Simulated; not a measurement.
# Be10N10, PBE: a self-consistent calculation at fixed positions

Program: an electronic-structure code (development build), plane waves with its own PAW datasets. The cell is a slab in vacuum. It was generated, and needn't be a real material.

## Input

Lengths are in Å, energies in eV and positions fractional. Keys for the starting density, mixing and convergence are left out.

```yaml
crystal:
  lattice:
    - [2.742835, 0.0, 0.0]
    - [1.359578, 2.423166, 0.0]
    - [0.0, 0.0, 31.742072]
  atoms:
    - { symbol: Be, position: [0.917405, 0.937782, 0.019969] }
    - { symbol: Be, position: [0.559373, 0.602625, 0.090446] }
    - { symbol: Be, position: [0.284312, 0.245413, 0.159366] }
    - { symbol: Be, position: [0.890626, 0.96151, 0.233011] }
    - { symbol: Be, position: [0.583279, 0.585109, 0.301268] }
    - { symbol: Be, position: [0.309004, 0.219482, 0.375727] }
    - { symbol: Be, position: [0.929536, 0.915956, 0.442004] }
    - { symbol: Be, position: [0.627615, 0.538913, 0.511677] }
    - { symbol: Be, position: [0.310128, 0.241392, 0.582035] }
    - { symbol: Be, position: [0.962336, 0.940447, 0.654372] }
    - { symbol: "N", position: [0.234675, 0.270209, 0.053591] }
    - { symbol: "N", position: [0.956281, 0.883693, 0.123006] }
    - { symbol: "N", position: [0.610931, 0.55621, 0.199215] }
    - { symbol: "N", position: [0.265393, 0.281996, 0.264333] }
    - { symbol: "N", position: [0.95039, 0.906225, 0.336605] }
    - { symbol: "N", position: [0.627937, 0.562499, 0.410791] }
    - { symbol: "N", position: [0.343298, 0.24103, 0.478348] }
    - { symbol: "N", position: [0.941849, 0.882116, 0.554916] }
    - { symbol: "N", position: [0.639688, 0.562805, 0.62568] }
    - { symbol: "N", position: [0.312648, 0.248992, 0.689329] }
kpoints:
  mp_grid: { grid: [7, 7, 1], shift: [0.5, 0.0, 0.0] }
magnetization:
  spin_polarized: false
scf:
  occupations: { method: fermi_dirac }
  lower_state_search: "off"
hamiltonian:
  pseudopotentials: { kind: paw }
  xc: pbe
basis:
  ecutwfc: 420
```

## Result

- Free energy: -4761.5849 eV per cell, -238.0792 eV per atom (its zero depends on the PAW datasets)
- Energy extrapolated to zero smearing: -4761.4092 eV per cell
- Valence electrons: 70
- k-points at the start of the run: 25
- Spin: not polarised

Electrons near each atom are the smooth valence density's integral over a sphere (radii in Å: Be 1.31, N 1.02). The spheres may overlap, only waves up to 11 Å⁻¹ are summed, and the values aren't ionic charges.

| Atom | Electrons |
|---|---|
| Be 1 | 1.99 |
| Be 2 | 2.71 |
| Be 3 | 2.32 |
| Be 4 | 2.98 |
| Be 5 | 2.53 |
| Be 6 | 2.42 |
| Be 7 | 2.86 |
| Be 8 | 2.44 |
| Be 9 | 2.80 |
| Be 10 | 3.03 |
| N 11 | 4.80 |
| N 12 | 4.83 |
| N 13 | 4.72 |
| N 14 | 4.80 |
| N 15 | 4.71 |
| N 16 | 4.84 |
| N 17 | 4.81 |
| N 18 | 4.82 |
| N 19 | 4.72 |
| N 20 | 4.34 |

Long-wave Fourier components of the smooth valence density, as its integral over the cell times exp(-iG·r), in electrons:

| h k l | d, Å | Re | Im |
|---|---|---|---|
| 0 0 1 | 31.742 | -16.2 | -18.7 |
| 0 0 2 | 15.871 | 2.00 | -15.1 |
| 0 0 3 | 10.581 | 3.81 | -2.03 |
| 0 0 4 | 7.936 | -3.70 | -0.51 |
| 0 0 5 | 6.348 | -2.39 | -7.75 |
| 0 0 6 | 5.290 | -0.17 | -2.61 |
| 0 0 7 | 4.535 | -1.13 | 0.94 |
| 0 0 8 | 3.968 | -3.72 | -0.78 |
| 0 0 9 | 3.527 | 1.49 | -3.33 |
| 0 0 10 | 3.174 | -1.53 | -1.48 |
| 0 0 11 | 2.886 | -3.16 | -0.93 |
| 0 0 12 | 2.645 | -4.69 | 0.86 |
| 0 0 13 | 2.442 | -5.89 | -6.42 |
| 0 1 0 | 2.423 | -1.62 | -2.59 |

This state isn't known to be the ground state.
